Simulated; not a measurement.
# Br2O2Tb2, PBE +U with spin-orbit coupling: a self-consistent calculation at fixed positions

Program: an electronic-structure code (development build), plane waves with its own PAW datasets. The cell is a known structure type with other elements put in, at an estimated volume. It was generated, and needn't be a real material.

## Input

Lengths are in Å, energies in eV and positions fractional. Keys for the starting density, mixing and convergence are left out.

```yaml
crystal:
  lattice:
    - [4.047211, 0.0, 0.0]
    - [0.0, 4.047211, 0.0]
    - [0.0, 0.0, 6.860022]
  atoms:
    - { symbol: Br, position: [0.0, 0.5, 0.635] }
    - { symbol: Br, position: [0.5, 0.0, 0.365] }
    - { symbol: O, position: [0.0, 0.0, 0.0] }
    - { symbol: O, position: [0.5, 0.5, 0.0] }
    - { symbol: Tb, position: [0.0, 0.5, 0.18], spin: 6, spin_axis: [-0.17662, 0.75112, 0.6361] }
    - { symbol: Tb, position: [0.5, 0.0, 0.82], spin: 6, spin_axis: [-0.17662, 0.75112, 0.6361] }
kpoints:
  mp_grid: { grid: [5, 5, 3], shift: [0.0, 0.0, 0.0] }
magnetization:
  noncollinear: true
  spin_orbit: true
scf:
  occupations: { method: gaussian, width: 0.0416 }
hamiltonian:
  pseudopotentials: { kind: paw_fr }
  xc: pbe
  hubbard:
    sites: [{ species: Tb, l: f, u_eff: 3.56 }]
    projectors: all-electron-ortho-atomic
basis:
  ecutwfc: 420
```

## Result

- Free energy: -26622.3501 eV per cell, -4437.0583 eV per atom (its zero depends on the PAW datasets)
- Energy extrapolated to zero smearing: -26622.3501 eV per cell
- Valence electrons: 64
- k-points at the start of the run: 38
- Spin: spinor wavefunctions
- Total spin moment of the cell: about (0.2, 11.8, 0.0) μB

Electrons near each atom are the smooth valence density's integral over a sphere (radii in Å: Br 1.40, O 0.95, Tb 1.40). The spheres may overlap, only waves up to 11 Å⁻¹ are summed, and the values aren't ionic charges. The spin moments are the program's own, under a smooth weight round each atom that overlaps its neighbours', so an atom can show some of a neighbour's spin and they needn't add up to the total.

| Atom | Electrons | Spin moment (x, y, z), μB |
|---|---|---|
| Br 1 | 6.18 | 0.00, -0.01, 0.00 |
| Br 2 | 6.18 | 0.00, -0.01, 0.00 |
| O 3 | 5.67 | 0.00, 0.10, 0.00 |
| O 4 | 5.67 | 0.00, 0.10, 0.00 |
| Tb 5 | 16.65 | 0.11, 5.70, -0.01 |
| Tb 6 | 16.65 | 0.11, 5.70, -0.01 |

Eigenvalues of the Hubbard occupation matrices (spin and orbital together):

- Tb 5 4f: 0.01 0.01 0.01 0.01 0.01 0.02 0.99 0.99 0.99 0.99 0.99 0.99 1.00 1.00
- Tb 6 4f: 0.01 0.01 0.01 0.01 0.01 0.02 0.99 0.99 0.99 0.99 0.99 0.99 1.00 1.00

Long-wave Fourier components of the smooth valence density, as its integral over the cell times exp(-iG·r), in electrons:

| h k l | d, Å | Re | Im |
|---|---|---|---|
| 0 0 1 | 6.860 | 18.0 | 0.00 |
| 0 1 1 | 3.486 | 0.00 | 17.5 |
| 0 1 -1 | 3.486 | 0.00 | -17.5 |
| 1 0 1 | 3.486 | 0.00 | -17.5 |
| 1 0 -1 | 3.486 | 0.00 | 17.5 |
| 0 0 2 | 3.430 | -7.04 | 0.00 |
| 1 1 0 | 2.862 | -18.6 | 0.00 |
| 1 -1 0 | 2.862 | -18.6 | 0.00 |
| 1 1 1 | 2.641 | 2.45 | 0.00 |
| 1 1 -1 | 2.641 | 2.45 | 0.00 |
| 1 -1 1 | 2.641 | 2.45 | 0.00 |
| 1 -1 -1 | 2.641 | 2.45 | 0.00 |
| 0 1 2 | 2.617 | 0.00 | 20.1 |
| 0 1 -2 | 2.617 | 0.00 | -20.1 |

This state isn't known to be the ground state. An open f shell has many self-consistent states, and a run often ends in a higher one.
